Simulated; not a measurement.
# In2Pr2Ag4, PBE +U: a self-consistent calculation at fixed positions

Program: an electronic-structure code (development build), plane waves with its own PAW datasets. The cell is strained, with displaced atoms. It was generated, and needn't be a real material.

## Input

Lengths are in Å, energies in eV and positions fractional. Keys for the starting density, mixing and convergence are left out.

```yaml
crystal:
  lattice:
    - [-3.681448, 0.000212, 3.671719]
    - [3.659402, -0.006554, 3.649674]
    - [-0.006766, 7.27502, -0.006343]
  atoms:
    - { symbol: In, position: [0.985368, 0.992802, 0.010054], spin: 0.0 }
    - { symbol: In, position: [0.473192, 0.479444, 0.522112], spin: 0.0 }
    - { symbol: Pr, position: [0.972705, 0.983951, 0.496397], spin: 2.0 }
    - { symbol: Pr, position: [0.487409, 0.502739, 0.008608], spin: -2.0 }
    - { symbol: Ag, position: [0.979335, 0.480557, 0.261702], spin: 0.0 }
    - { symbol: Ag, position: [0.524967, 0.01837, 0.747021], spin: 0.0 }
    - { symbol: Ag, position: [0.995432, 0.481873, 0.75135], spin: 0.0 }
    - { symbol: Ag, position: [0.491369, 0.033434, 0.26259], spin: 0.0 }
kpoints:
  mp_grid: { grid: [4, 4, 3], shift: [0.5, 0.5, 0.5] }
magnetization:
  spin_polarized: true
scf:
  occupations: { method: fermi_dirac, width: 0.0143 }
hamiltonian:
  pseudopotentials: { kind: paw }
  xc: pbe
  hubbard: { projectors: atomic, sites: [{ species: Pr, l: f, u_eff: 3.24 }] }
basis:
  ecutwfc: 420
```

## Result

- Free energy: -55428.3868 eV per cell, -6928.5483 eV per atom (its zero depends on the PAW datasets)
- Energy extrapolated to zero smearing: -55428.3861 eV per cell
- Valence electrons: 128
- k-points at the start of the run: 24
- Spin: collinear
- Total spin moment of the cell: about 0.0 μB

Electrons near each atom are the smooth valence density's integral over a sphere (radii in Å: In 1.40, Pr 1.40, Ag 1.40). The spheres may overlap, only waves up to 11 Å⁻¹ are summed, and the values aren't ionic charges. The spin moments are the program's own, from other spheres that don't overlap.

| Atom | Electrons | Spin moment, μB |
|---|---|---|
| In 1 | 11.37 | 0.01 |
| In 2 | 11.40 | -0.01 |
| Pr 3 | 10.36 | 2.02 |
| Pr 4 | 10.32 | -2.04 |
| Ag 5 | 18.04 | 0.00 |
| Ag 6 | 18.05 | 0.00 |
| Ag 7 | 18.03 | 0.00 |
| Ag 8 | 18.05 | 0.00 |

Long-wave Fourier components of the smooth valence density, as its integral over the cell times exp(-iG·r), in electrons:

| h k l | d, Å | Re | Im |
|---|---|---|---|
| 0 0 1 | 7.275 | -2.79 | 0.13 |
| 1 0 0 | 5.199 | 0.09 | 4.35 |
| 0 1 0 | 5.168 | -0.21 | -8.94 |
| 1 0 1 | 4.230 | 2.06 | -1.06 |
| 1 0 -1 | 4.230 | 4.86 | 1.72 |
| 0 1 -1 | 4.218 | 3.77 | 2.85 |
| 0 1 1 | 4.208 | 1.17 | -0.07 |
| 1 -1 0 | 3.670 | -25.0 | -0.09 |
| 1 1 0 | 3.661 | -24.9 | 6.62 |
| 0 0 2 | 3.638 | -25.6 | 0.10 |
| 1 -1 1 | 3.279 | -3.11 | 0.13 |
| 1 -1 -1 | 3.275 | 7.46 | 0.81 |
| 1 1 -1 | 3.272 | 5.84 | -2.59 |
| 1 1 1 | 3.268 | -0.51 | -2.46 |

This state isn't known to be the ground state. An open f shell has many self-consistent states, and a run often ends in a higher one.
